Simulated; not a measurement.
# Sn4Sm2Cu2, PBE +U: a self-consistent calculation at fixed positions

Program: an electronic-structure code (development build), plane waves with its own PAW datasets. The cell is a known structure type with other elements put in, at an estimated volume. It was generated, and needn't be a real material.

## Input

Lengths are in Å, energies in eV and positions fractional. Keys for the starting density, mixing and convergence are left out.

```yaml
crystal:
  lattice:
    - [4.55326799, 0.0, 0.0]
    - [2.27663349, -9.73921011, 0.0]
    - [0.0, 0.0, -4.50345037]
  atoms:
    - { symbol: Sn, position: [0.042, 0.916, 0.75] }
    - { symbol: Sn, position: [0.958, 0.084, 0.25] }
    - { symbol: Sm, position: [0.391, 0.218, 0.75], spin: 5.0 }
    - { symbol: Sm, position: [0.609, 0.782, 0.25], spin: -5.0 }
    - { symbol: Sn, position: [0.751, 0.498, 0.75] }
    - { symbol: Sn, position: [0.249, 0.502, 0.25] }
    - { symbol: Cu, position: [0.174, 0.652, 0.75], spin: 1.0 }
    - { symbol: Cu, position: [0.826, 0.348, 0.25], spin: -1.0 }
kpoints:
  mp_grid: { grid: [4, 2, 4], shift: [0.5, 0.0, 0.0] }
magnetization:
  spin_polarized: true
scf:
  occupations: { method: fermi_dirac }
hamiltonian:
  pseudopotentials: { kind: paw }
  xc: pbe
  hubbard:
    projectors: all-electron-ortho-atomic
    sites:
      - { species: Cu, l: d, u_eff: 3.64 }
      - { species: Sm, l: f, u_eff: 5.12 }
basis:
  ecutwfc: 420
```

## Result

- Free energy: -53837.9861 eV per cell, -6729.7483 eV per atom (its zero depends on the PAW datasets)
- Energy extrapolated to zero smearing: -53837.9329 eV per cell
- Valence electrons: 126
- k-points at the start of the run: 16 (the crystal's symmetry wasn't imposed)
- Spin: collinear
- Total spin moment of the cell: about 0.0 μB

Electrons near each atom are the smooth valence density's integral over a sphere (radii in Å: Sn 1.40, Sm 1.40, Cu 1.40). The spheres may overlap, only waves up to 11 Å⁻¹ are summed, and the values aren't ionic charges. The spin moments are the program's own, from other spheres that don't overlap.

| Atom | Electrons | Spin moment, μB |
|---|---|---|
| Sn 1 | 12.38 | 0.00 |
| Sn 2 | 12.37 | 0.00 |
| Sm 3 | 13.78 | 5.94 |
| Sm 4 | 13.78 | -5.94 |
| Sn 5 | 12.33 | 0.00 |
| Sn 6 | 12.33 | 0.00 |
| Cu 7 | 18.64 | 0.00 |
| Cu 8 | 18.64 | 0.00 |

Long-wave Fourier components of the smooth valence density, as its integral over the cell times exp(-iG·r), in electrons:

| h k l | d, Å | Re | Im |
|---|---|---|---|
| 0 1 0 | 9.739 | -18.9 | 0.00 |
| 0 2 0 | 4.870 | -0.90 | 0.00 |
| 1 0 0 | 4.434 | 17.8 | 0.00 |
| 1 1 0 | 4.434 | 17.8 | 0.00 |
| 0 1 1 | 4.088 | -14.9 | 0.00 |
| 0 1 -1 | 4.088 | 14.9 | 0.00 |
| 1 -1 0 | 3.728 | -8.64 | 0.00 |
| 1 2 0 | 3.728 | -8.64 | 0.00 |
| 0 2 1 | 3.306 | 20.3 | 0.00 |
| 0 2 -1 | 3.306 | -20.3 | 0.00 |
| 0 3 0 | 3.246 | 0.93 | 0.00 |
| 1 0 1 | 3.159 | 25.6 | 0.00 |
| 1 0 -1 | 3.159 | -25.6 | 0.00 |
| 1 1 1 | 3.159 | -25.6 | 0.00 |

This state isn't known to be the ground state. An open f shell has many self-consistent states, and a run often ends in a higher one.
